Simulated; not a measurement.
# CdZnP2Ca, PBE: a self-consistent calculation at fixed positions

Program: an electronic-structure code (development build), plane waves with its own PAW datasets. The cell is a crystal's, with a point defect. It was generated, and needn't be a real material.

## Input

Lengths are in Å, energies in eV and positions fractional. Keys for the starting density, mixing and convergence are left out.

```yaml
crystal:
  lattice:
    - [2.158707, 3.723413, -0.015052]
    - [-2.145778, 3.715948, -0.010801]
    - [-0.007197, -0.02527, 7.258147]
  atoms:
    - { symbol: Cd, position: [0.343186, 0.320461, 0.643379] }
    - { symbol: Zn, position: [0.688192, 0.656884, 0.354907] }
    - { symbol: P, position: [0.331402, 0.328822, 0.262795] }
    - { symbol: P, position: [0.678288, 0.67735, 0.738347] }
    - { symbol: Ca, position: [0.993292, 0.021237, 0.000649] }
kpoints:
  mp_grid: { grid: [5, 5, 3], shift: [0.0, 0.5, 0.5] }
magnetization:
  spin_polarized: false
scf:
  occupations: { method: fermi_dirac }
  lower_state_search: "off"
hamiltonian:
  pseudopotentials: { kind: paw }
  xc: pbe
basis:
  ecutwfc: 420
```

## Result

- Free energy: -14904.5809 eV per cell, -2980.9162 eV per atom (its zero depends on the PAW datasets)
- Energy extrapolated to zero smearing: -14904.5807 eV per cell
- Valence electrons: 52
- k-points at the start of the run: 38
- Spin: not polarised

Electrons near each atom are the smooth valence density's integral over a sphere (radii in Å: Cd 1.40, Zn 1.40, P 1.39, Ca 1.40). The spheres may overlap, only waves up to 11 Å⁻¹ are summed, and the values aren't ionic charges.

| Atom | Electrons |
|---|---|
| Cd 1 | 18.82 |
| Zn 2 | 11.09 |
| P 3 | 4.45 |
| P 4 | 4.50 |
| Ca 5 | 8.34 |

Long-wave Fourier components of the smooth valence density, as its integral over the cell times exp(-iG·r), in electrons:

| h k l | d, Å | Re | Im |
|---|---|---|---|
| 0 0 1 | 7.258 | -10.2 | 5.67 |
| 1 0 0 | 3.731 | -7.90 | -3.70 |
| 0 1 0 | 3.720 | -7.64 | -6.78 |
| 1 1 0 | 3.720 | -9.68 | 4.86 |
| 0 0 2 | 3.629 | -4.41 | -5.71 |
| 1 0 -1 | 3.325 | 1.24 | 6.13 |
| 1 1 -1 | 3.320 | 25.6 | -1.64 |
| 0 1 -1 | 3.313 | 0.86 | 3.61 |
| 1 0 1 | 3.312 | 25.0 | -0.80 |
| 0 1 1 | 3.308 | 24.9 | 1.81 |
| 1 1 1 | 3.301 | 1.96 | -5.74 |
| 1 0 -2 | 2.608 | 24.8 | -2.95 |
| 1 1 -2 | 2.607 | -7.16 | -3.12 |
| 0 1 -2 | 2.600 | 24.8 | -0.64 |

This state isn't known to be the ground state.
